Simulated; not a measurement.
# Cl4OsBr, PBE: a self-consistent calculation at fixed positions

Program: an electronic-structure code (development build), plane waves with its own PAW datasets. The cell is a crystal's, with a point defect. It was generated, and needn't be a real material.

## Input

Lengths are in Å, energies in eV and positions fractional. Keys for the starting density, mixing and convergence are left out.

```yaml
crystal:
  lattice:
    - [4.246047, 4.379026, 0.054295]
    - [4.204512, -4.339471, -0.161797]
    - [0.048267, -0.092396, -3.735672]
  atoms:
    - { symbol: Cl, position: [0.179598, 0.806733, 0.5177] }
    - { symbol: Cl, position: [0.795451, 0.169816, 0.535143] }
    - { symbol: Os, position: [0.014249, 0.974006, 0.017299] }
    - { symbol: Cl, position: [0.254674, 0.251801, 0.986569] }
    - { symbol: Cl, position: [0.715684, 0.729358, 0.002155] }
    - { symbol: Br, position: [0.549653, 0.463408, 0.552193] }
kpoints:
  mp_grid: { grid: [3, 3, 5], shift: [0.5, 0.0, 0.5] }
magnetization:
  spin_polarized: false
scf:
  occupations: { method: fermi_dirac }
  lower_state_search: "off"
hamiltonian:
  pseudopotentials: { kind: paw }
  xc: pbe
basis:
  ecutwfc: 420
```

## Result

- Free energy: -18484.4860 eV per cell, -3080.7477 eV per atom (its zero depends on the PAW datasets)
- Energy extrapolated to zero smearing: -18484.3986 eV per cell
- Valence electrons: 51
- k-points at the start of the run: 23
- Spin: not polarised

Electrons near each atom are the smooth valence density's integral over a sphere (radii in Å: Cl 1.28, Os 1.40, Br 1.40). The spheres may overlap, only waves up to 11 Å⁻¹ are summed, and the values aren't ionic charges.

| Atom | Electrons |
|---|---|
| Cl 1 | 6.29 |
| Cl 2 | 6.23 |
| Os 3 | 14.88 |
| Cl 4 | 6.31 |
| Cl 5 | 6.26 |
| Br 6 | 6.04 |

Long-wave Fourier components of the smooth valence density, as its integral over the cell times exp(-iG·r), in electrons:

| h k l | d, Å | Re | Im |
|---|---|---|---|
| 1 0 0 | 6.096 | 11.0 | 0.67 |
| 0 1 0 | 6.033 | 12.1 | 1.24 |
| 1 -1 0 | 4.355 | 18.3 | -4.97 |
| 1 1 0 | 4.224 | 16.0 | 0.52 |
| 0 0 1 | 3.731 | 7.22 | 1.81 |
| 0 1 1 | 3.251 | 9.93 | 0.47 |
| 1 0 -1 | 3.205 | 9.22 | -0.40 |
| 1 0 1 | 3.160 | 8.20 | -3.46 |
| 0 1 -1 | 3.101 | 7.36 | 3.23 |
| 2 0 0 | 3.048 | -0.54 | -5.40 |
| 0 2 0 | 3.017 | -0.14 | 2.72 |
| 1 -1 -1 | 2.906 | 17.4 | 0.10 |
| 1 1 1 | 2.833 | -6.31 | -0.41 |
| 1 -1 1 | 2.767 | 16.2 | -1.39 |

This state isn't known to be the ground state.
